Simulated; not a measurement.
# ZnWO6Sr2, a composed functional: a self-consistent calculation at fixed positions

Program: an electronic-structure code (development build), plane waves with its own PAW datasets. The cell is strained, with displaced atoms. It was generated, and needn't be a real material.

## Input

Lengths are in Å, energies in eV and positions fractional. Keys for the starting density, mixing and convergence are left out.

```yaml
crystal:
  lattice:
    - [-0.000398, 3.923649, 3.923847]
    - [3.921437, 9.1e-05, 3.923358]
    - [3.921506, 3.923228, 2.2e-05]
  atoms:
    - { symbol: Zn, position: [0.502593, 0.502516, 0.502495] }
    - { symbol: W, position: [0.039521, 0.98684, 0.961006] }
    - { symbol: O, position: [0.752708, 0.273713, 0.293275] }
    - { symbol: O, position: [0.292547, 0.672985, 0.265479] }
    - { symbol: O, position: [0.281712, 0.678854, 0.758418] }
    - { symbol: O, position: [0.723308, 0.277016, 0.749131] }
    - { symbol: O, position: [0.304767, 0.262593, 0.732753] }
    - { symbol: O, position: [0.791076, 0.663286, 0.305904] }
    - { symbol: Sr, position: [0.262323, 0.231195, 0.253419] }
    - { symbol: Sr, position: [0.770774, 0.75213, 0.763126] }
kpoints:
  mp_grid: { grid: [4, 4, 4], shift: [0.0, 0.0, 0.0] }
magnetization:
  spin_polarized: false
scf:
  occupations: { method: cold, width: 0.2182 }
  lower_state_search: "off"
hamiltonian:
  pseudopotentials: { kind: paw }
  xc:
    exchange: { pbe: { weight: 1.0, kappa: 0.854, mu: 0.2255 } }
    correlation: pbe
basis:
  ecutwfc: 420
```

## Result

- Free energy: -24222.3961 eV per cell, -2422.2396 eV per atom (its zero depends on the PAW datasets)
- Energy extrapolated to zero smearing: -24222.3987 eV per cell
- Valence electrons: 82
- k-points at the start of the run: 36
- Spin: not polarised

Electrons near each atom are the smooth valence density's integral over a sphere (radii in Å: Zn 1.40, W 1.40, O 0.95, Sr 1.40). The spheres may overlap, only waves up to 11 Å⁻¹ are summed, and the values aren't ionic charges.

| Atom | Electrons |
|---|---|
| Zn 1 | 14.90 |
| W 2 | 12.21 |
| O 3 | 5.69 |
| O 4 | 5.71 |
| O 5 | 5.79 |
| O 6 | 5.67 |
| O 7 | 5.73 |
| O 8 | 5.67 |
| Sr 9 | 8.10 |
| Sr 10 | 8.07 |

Long-wave Fourier components of the smooth valence density, as its integral over the cell times exp(-iG·r), in electrons:

| h k l | d, Å | Re | Im |
|---|---|---|---|
| 1 0 0 | 4.530 | -3.52 | -1.90 |
| 1 1 1 | 4.530 | -5.55 | 2.03 |
| 0 0 1 | 4.530 | -3.91 | 2.83 |
| 0 1 0 | 4.529 | -8.78 | -0.73 |
| 1 1 0 | 3.924 | 16.9 | 0.99 |
| 1 0 1 | 3.923 | 15.8 | -4.40 |
| 0 1 1 | 3.922 | 16.5 | 5.02 |
| 2 1 1 | 2.775 | 14.8 | -1.32 |
| 0 1 -1 | 2.774 | 16.1 | -1.83 |
| 1 0 -1 | 2.774 | 14.1 | -2.58 |
| 1 -1 0 | 2.774 | 14.7 | -4.06 |
| 1 2 1 | 2.774 | 15.6 | 1.32 |
| 1 1 2 | 2.773 | 14.4 | -0.23 |
| 2 1 0 | 2.366 | -0.53 | -2.81 |

This state isn't known to be the ground state.
